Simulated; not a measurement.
# Ce6CoSn, r2SCAN: a self-consistent calculation at fixed positions

Program: an electronic-structure code (development build), plane waves with its own PAW datasets. The cell is a known structure type with other elements put in, at an estimated volume. It was generated, and needn't be a real material.

## Input

Lengths are in Å, energies in eV and positions fractional. Keys for the starting density, mixing and convergence are left out.

```yaml
crystal:
  lattice:
    - [6.834583, 0.0, 0.0]
    - [-3.417292, 5.918925, 0.0]
    - [0.0, -3.945946, 6.091357]
  atoms:
    - { symbol: Ce, position: [0.421, 0.23, 0.249] }
    - { symbol: Ce, position: [0.019, 0.44, 0.249] }
    - { symbol: Ce, position: [0.809, 0.828, 0.249] }
    - { symbol: Ce, position: [0.579, 0.77, 0.751] }
    - { symbol: Ce, position: [0.981, 0.56, 0.751] }
    - { symbol: Ce, position: [0.191, 0.172, 0.751] }
    - { symbol: Co, position: [0.5, 0.0, 0.5] }
    - { symbol: Sn, position: [0.0, 0.0, 0.0] }
kpoints:
  mp_grid: { grid: [3, 4, 3], shift: [0.0, 0.0, 0.0] }
magnetization:
  spin_polarized: false
scf:
  occupations: { method: fermi_dirac }
  lower_state_search: standard
hamiltonian:
  pseudopotentials: { kind: paw }
  xc: r2scan
basis:
  ecutwfc: 500
```

## Result

- Free energy: -50699.4847 eV per cell, -6337.4356 eV per atom (its zero depends on the PAW datasets)
- Energy extrapolated to zero smearing: -50698.9393 eV per cell
- Valence electrons: 103
- k-points at the start of the run: 19
- Spin: not polarised

Electrons near each atom are the smooth valence density's integral over a sphere (radii in Å: Ce 1.40, Co 1.39, Sn 1.40). The spheres may overlap, only waves up to 11 Å⁻¹ are summed, and the values aren't ionic charges.

| Atom | Electrons |
|---|---|
| Ce 1 | 9.46 |
| Ce 2 | 9.46 |
| Ce 3 | 9.46 |
| Ce 4 | 9.46 |
| Ce 5 | 9.46 |
| Ce 6 | 9.46 |
| Co 7 | 16.22 |
| Sn 8 | 13.40 |

Long-wave Fourier components of the smooth valence density, as its integral over the cell times exp(-iG·r), in electrons:

| h k l | d, Å | Re | Im |
|---|---|---|---|
| 0 0 1 | 6.091 | -3.25 | 0.00 |
| 0 1 -1 | 5.631 | 4.76 | 0.00 |
| 1 0 0 | 5.631 | 4.76 | 0.00 |
| 1 -1 0 | 5.631 | 4.76 | 0.00 |
| 0 1 0 | 4.968 | 21.2 | 0.00 |
| 1 0 -1 | 4.968 | 21.2 | 0.00 |
| 1 -1 1 | 4.968 | 21.2 | 0.00 |
| 1 -1 -1 | 3.616 | 27.2 | 0.00 |
| 0 1 -2 | 3.616 | 27.2 | 0.00 |
| 1 0 1 | 3.616 | 27.2 | 0.00 |
| 1 1 -1 | 3.417 | 8.02 | 0.00 |
| 1 -2 1 | 3.417 | 8.02 | 0.00 |
| 2 -1 0 | 3.417 | 8.02 | 0.00 |
| 0 1 1 | 3.110 | -8.87 | 0.00 |

This state isn't known to be the ground state.
